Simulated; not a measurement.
# PdRb2Cl6, PBE: a self-consistent calculation at fixed positions

Program: an electronic-structure code (development build), plane waves with its own PAW datasets. The cell is a crystal's, with a point defect. It was generated, and needn't be a real material. It carries a charge of +1 e.

## Input

Lengths are in Å, energies in eV and positions fractional. Keys for the starting density, mixing and convergence are left out.

```yaml
crystal:
  lattice:
    - [-0.044256, 4.959334, 4.855583]
    - [4.696661, 0.036024, 4.775303]
    - [4.926513, 5.108907, -0.193829]
  atoms:
    - { symbol: Pd, position: [0.00523, 0.986001, 0.003988] }
    - { symbol: Rb, position: [0.26208, 0.250056, 0.217802] }
    - { symbol: Rb, position: [0.752331, 0.738641, 0.752193] }
    - { symbol: Cl, position: [0.749365, 0.261237, 0.229399] }
    - { symbol: Cl, position: [0.229099, 0.769598, 0.246318] }
    - { symbol: Cl, position: [0.258644, 0.731016, 0.752406] }
    - { symbol: Cl, position: [0.767294, 0.235731, 0.763659] }
    - { symbol: Cl, position: [0.218357, 0.222784, 0.765133] }
    - { symbol: Cl, position: [0.728727, 0.766096, 0.252108] }
kpoints:
  mp_grid: { grid: [3, 3, 3], shift: [0.5, 0.0, 0.5] }
magnetization:
  spin_polarized: false
scf:
  occupations: { method: fermi_dirac }
  lower_state_search: "off"
hamiltonian:
  pseudopotentials: { kind: paw }
  xc: pbe
total_charge: 1
basis:
  ecutwfc: 420
```

## Result

- Free energy: -19997.7101 eV per cell, -2221.9678 eV per atom (its zero depends on the PAW datasets)
- Energy extrapolated to zero smearing: -19997.5738 eV per cell
- Valence electrons: 77
- k-points at the start of the run: 14
- Spin: not polarised

Electrons near each atom are the smooth valence density's integral over a sphere (radii in Å: Pd 1.40, Rb 1.40, Cl 1.28). The spheres may overlap, only waves up to 11 Å⁻¹ are summed, and the values aren't ionic charges.

| Atom | Electrons |
|---|---|
| Pd 1 | 17.30 |
| Rb 2 | 7.44 |
| Rb 3 | 7.44 |
| Cl 4 | 6.06 |
| Cl 5 | 6.11 |
| Cl 6 | 6.06 |
| Cl 7 | 6.08 |
| Cl 8 | 6.17 |
| Cl 9 | 6.06 |

Long-wave Fourier components of the smooth valence density, as the integral over the cell of the density times exp(-iG·r), in electrons:

| h k l | d, Å | Re | Im |
|---|---|---|---|
| 0 0 1 | 5.902 | 19.2 | -0.26 |
| 1 0 0 | 5.671 | 16.5 | -0.38 |
| 1 1 1 | 5.597 | 17.2 | 0.63 |
| 0 1 0 | 5.541 | 16.6 | 1.36 |
| 1 0 1 | 5.013 | 12.8 | 0.27 |
| 1 1 0 | 4.906 | 13.0 | -1.26 |
| 0 1 1 | 4.826 | 12.7 | -2.32 |
| 0 1 -1 | 3.544 | 14.2 | -0.28 |
| 1 1 2 | 3.542 | 14.1 | 2.21 |
| 1 0 -1 | 3.540 | 14.3 | -2.30 |
| 2 1 1 | 3.469 | 14.7 | -1.73 |
| 1 -1 0 | 3.414 | 14.0 | -1.07 |
| 1 2 1 | 3.348 | 14.1 | 0.13 |
| 1 0 2 | 3.073 | 9.99 | -0.93 |

This state isn't known to be the ground state.
